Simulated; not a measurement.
# Ce2Si2Os2, r2SCAN: a self-consistent calculation at fixed positions

Program: an electronic-structure code (development build), plane waves with its own PAW datasets. The cell is strained, with displaced atoms. It was generated, and needn't be a real material.

## Input

Lengths are in Å, energies in eV and positions fractional. Keys for the starting density, mixing and convergence are left out.

```yaml
crystal:
  lattice:
    - [4.009486, 0.000561, 0.000394]
    - [0.000561, 4.010257, -0.000317]
    - [0.000658, -0.000529, 6.69633]
  atoms:
    - { symbol: Ce, position: [0.293101, 0.229592, 0.669928] }
    - { symbol: Ce, position: [0.749322, 0.77835, 0.290362] }
    - { symbol: Si, position: [0.26327, 0.201744, 0.200905] }
    - { symbol: Si, position: [0.724472, 0.734679, 0.809728] }
    - { symbol: Os, position: [0.731293, 0.322985, 0.998985] }
    - { symbol: Os, position: [0.204575, 0.657836, 0.96566] }
kpoints:
  mp_grid: { grid: [5, 5, 3], shift: [0.0, 0.0, 0.0] }
magnetization:
  spin_polarized: true
scf:
  occupations: { method: fermi_dirac }
hamiltonian:
  pseudopotentials: { kind: paw }
  xc: r2scan
basis:
  ecutwfc: 500
```

## Result

- Free energy: -37252.1003 eV per cell, -6208.6834 eV per atom (its zero depends on the PAW datasets)
- Energy extrapolated to zero smearing: -37251.9783 eV per cell
- Valence electrons: 64
- k-points at the start of the run: 38
- Spin: collinear
- Total spin moment of the cell: about 1.2 μB

Electrons near each atom are the smooth valence density's integral over a sphere (radii in Å: Ce 1.40, Si 1.40, Os 1.40). The spheres may overlap, only waves up to 11 Å⁻¹ are summed, and the values aren't ionic charges. The spin moments are the program's own, from other spheres that don't overlap.

| Atom | Electrons | Spin moment, μB |
|---|---|---|
| Ce 1 | 9.61 | 0.41 |
| Ce 2 | 9.66 | 0.43 |
| Si 3 | 4.03 | 0.00 |
| Si 4 | 4.80 | 0.00 |
| Os 5 | 15.86 | 0.00 |
| Os 6 | 15.79 | -0.01 |

Long-wave Fourier components of the smooth valence density, as its integral over the cell times exp(-iG·r), in electrons:

| h k l | d, Å | Re | Im |
|---|---|---|---|
| 0 0 1 | 6.696 | 23.1 | 2.17 |
| 0 1 0 | 4.010 | -8.98 | -0.65 |
| 1 0 0 | 4.010 | -0.51 | 0.63 |
| 0 1 -1 | 3.441 | -16.4 | 2.86 |
| 1 0 1 | 3.440 | 11.7 | 1.09 |
| 0 1 1 | 3.440 | -5.14 | -1.61 |
| 1 0 -1 | 3.440 | -7.16 | 2.72 |
| 0 0 2 | 3.348 | 9.05 | 2.62 |
| 1 1 0 | 2.836 | 3.76 | 4.49 |
| 1 -1 0 | 2.835 | -5.87 | -3.44 |
| 1 1 1 | 2.611 | 13.2 | 4.14 |
| 1 1 -1 | 2.611 | 15.5 | 1.30 |
| 1 -1 1 | 2.611 | -14.8 | -3.80 |
| 1 -1 -1 | 2.610 | -16.8 | 0.36 |

This state isn't known to be the ground state. An open f shell has many self-consistent states, and a run often ends in a higher one.
